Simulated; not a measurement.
# Se8TlMo6, PBE: a self-consistent calculation at fixed positions

Program: an electronic-structure code (development build), plane waves with its own PAW datasets. The cell is a known structure type with other elements put in, then strained and with its atoms displaced. It was generated, and needn't be a real material.

## Input

Lengths are in Å, energies in eV and positions fractional. Keys for the starting density, mixing and convergence are left out.

```yaml
crystal:
  lattice:
    - [4.814493, 2.769502, 3.738791]
    - [-4.658792, 2.601384, 3.668083]
    - [-0.067743, -5.370294, 3.703018]
  atoms:
    - { symbol: Se, position: [0.239989, 0.226507, 0.254587] }
    - { symbol: Se, position: [0.746774, 0.750043, 0.766381] }
    - { symbol: Se, position: [0.376085, 0.134777, 0.740589] }
    - { symbol: Se, position: [0.730514, 0.388028, 0.106344] }
    - { symbol: Se, position: [0.129522, 0.752416, 0.381409] }
    - { symbol: Se, position: [0.619963, 0.889583, 0.257193] }
    - { symbol: Se, position: [0.266626, 0.610293, 0.878175] }
    - { symbol: Se, position: [0.882966, 0.268695, 0.591983] }
    - { symbol: Tl, position: [0.983107, 0.964516, 0.996306] }
    - { symbol: Mo, position: [0.216686, 0.420466, 0.561443] }
    - { symbol: Mo, position: [0.566715, 0.233908, 0.416687] }
    - { symbol: Mo, position: [0.416087, 0.567623, 0.235278] }
    - { symbol: Mo, position: [0.813003, 0.583807, 0.458362] }
    - { symbol: Mo, position: [0.445065, 0.766116, 0.554888] }
    - { symbol: Mo, position: [0.570099, 0.426256, 0.748885] }
kpoints:
  mp_grid: { grid: [3, 3, 3], shift: [0.0, 0.0, 0.0] }
magnetization:
  spin_polarized: false
scf:
  occupations: { method: fermi_dirac }
  lower_state_search: "off"
hamiltonian:
  pseudopotentials: { kind: paw }
  xc: pbe
basis:
  ecutwfc: 420
```

## Result

- Free energy: -84935.2429 eV per cell, -5662.3495 eV per atom (its zero depends on the PAW datasets)
- Energy extrapolated to zero smearing: -84935.1106 eV per cell
- Valence electrons: 225
- k-points at the start of the run: 14
- Spin: not polarised

Electrons near each atom are the smooth valence density's integral over a sphere (radii in Å: Se 1.40, Tl 1.40, Mo 1.40). The spheres may overlap, only waves up to 11 Å⁻¹ are summed, and the values aren't ionic charges.

| Atom | Electrons |
|---|---|
| Se 1 | 15.44 |
| Se 2 | 15.61 |
| Se 3 | 15.50 |
| Se 4 | 15.26 |
| Se 5 | 15.52 |
| Se 6 | 15.40 |
| Se 7 | 15.36 |
| Se 8 | 15.62 |
| Tl 9 | 11.33 |
| Mo 10 | 13.32 |
| Mo 11 | 13.26 |
| Mo 12 | 13.18 |
| Mo 13 | 13.17 |
| Mo 14 | 13.27 |
| Mo 15 | 13.42 |

Long-wave Fourier components of the smooth valence density, as the integral over the cell of the density times exp(-iG·r), in electrons:

| h k l | d, Å | Re | Im |
|---|---|---|---|
| 1 0 0 | 6.688 | -28.9 | -0.72 |
| 0 0 1 | 6.520 | -34.3 | -1.15 |
| 0 1 0 | 6.471 | -30.7 | 0.81 |
| 1 0 -1 | 4.743 | 6.84 | 3.32 |
| 1 -1 0 | 4.734 | 8.57 | -2.35 |
| 0 1 -1 | 4.599 | 8.54 | 10.1 |
| 1 0 1 | 4.598 | 2.18 | 1.99 |
| 0 1 1 | 4.587 | 9.53 | -2.24 |
| 1 1 0 | 4.572 | 4.75 | 2.92 |
| 1 -1 -1 | 3.868 | 16.3 | -6.33 |
| 1 -1 1 | 3.795 | 19.7 | 3.41 |
| 1 1 -1 | 3.785 | 16.5 | 7.20 |
| 1 1 1 | 3.703 | 19.4 | 1.62 |
| 2 0 0 | 3.344 | -28.6 | 1.80 |

This state isn't known to be the ground state.
